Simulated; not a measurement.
# OsZnBa2O6, PBE: a self-consistent calculation at fixed positions

Program: an electronic-structure code (development build), plane waves with its own PAW datasets. The cell is a known structure type with other elements put in, at an estimated volume. It was generated, and needn't be a real material.

## Input

Lengths are in Å, energies in eV and positions fractional. Keys for the starting density, mixing and convergence are left out.

```yaml
crystal:
  lattice:
    - [0.0, 4.01727025, 4.01727025]
    - [4.01727025, 0.0, 4.01727025]
    - [4.01727025, 4.01727025, 0.0]
  atoms:
    - { symbol: Os, position: [0.0, 0.0, 0.0], spin: 2.0 }
    - { symbol: Zn, position: [0.5, 0.5, 0.5] }
    - { symbol: Ba, position: [0.25, 0.25, 0.25] }
    - { symbol: Ba, position: [0.75, 0.75, 0.75] }
    - { symbol: O, position: [0.763860765, 0.236139235, 0.236139235] }
    - { symbol: O, position: [0.236139235, 0.763860765, 0.763860765] }
    - { symbol: O, position: [0.236139235, 0.763860765, 0.236139235] }
    - { symbol: O, position: [0.763860765, 0.236139235, 0.763860765] }
    - { symbol: O, position: [0.236139235, 0.236139235, 0.763860765] }
    - { symbol: O, position: [0.763860765, 0.763860765, 0.236139235] }
kpoints:
  mp_grid: { grid: [4, 4, 4], shift: [0.0, 0.0, 0.0] }
magnetization:
  spin_polarized: true
scf:
  occupations: { method: gaussian, width: 0.011 }
hamiltonian:
  pseudopotentials: { kind: paw }
  xc: pbe
basis:
  ecutwfc: 420
```

## Result

- Free energy: -30011.2826 eV per cell, -3001.1283 eV per atom (its zero depends on the PAW datasets)
- Energy extrapolated to zero smearing: -30011.2821 eV per cell
- Valence electrons: 84
- k-points at the start of the run: 8
- Spin: collinear
- Total spin moment of the cell: about 2.0 μB

Electrons near each atom are the smooth valence density's integral over a sphere (radii in Å: Os 1.40, Zn 1.40, Ba 1.40, O 0.95). The spheres may overlap, only waves up to 11 Å⁻¹ are summed, and the values aren't ionic charges. The spin moments are the program's own, from other spheres that don't overlap.

| Atom | Electrons | Spin moment, μB |
|---|---|---|
| Os 1 | 16.06 | 0.80 |
| Zn 2 | 11.43 | 0.01 |
| Ba 3 | 7.40 | 0.02 |
| Ba 4 | 7.40 | 0.02 |
| O 5 | 5.74 | 0.08 |
| O 6 | 5.74 | 0.08 |
| O 7 | 5.74 | 0.08 |
| O 8 | 5.74 | 0.08 |
| O 9 | 5.74 | 0.08 |
| O 10 | 5.74 | 0.08 |

Long-wave Fourier components of the smooth valence density, as its integral over the cell times exp(-iG·r), in electrons:

| h k l | d, Å | Re | Im |
|---|---|---|---|
| 0 0 1 | 4.639 | 4.86 | 0.00 |
| 0 1 0 | 4.639 | 4.86 | 0.00 |
| 1 0 0 | 4.639 | 4.86 | 0.00 |
| 1 1 1 | 4.639 | 4.86 | 0.00 |
| 0 1 1 | 4.017 | 20.6 | 0.00 |
| 1 0 1 | 4.017 | 20.6 | 0.00 |
| 1 1 0 | 4.017 | 20.6 | 0.00 |
| 0 1 -1 | 2.841 | 14.2 | 0.00 |
| 1 0 -1 | 2.841 | 14.2 | 0.00 |
| 1 1 2 | 2.841 | 14.2 | 0.00 |
| 1 -1 0 | 2.841 | 14.2 | 0.00 |
| 1 2 1 | 2.841 | 14.2 | 0.00 |
| 2 1 1 | 2.841 | 14.2 | 0.00 |
| 0 1 2 | 2.422 | -1.17 | 0.00 |

This state isn't known to be the ground state.
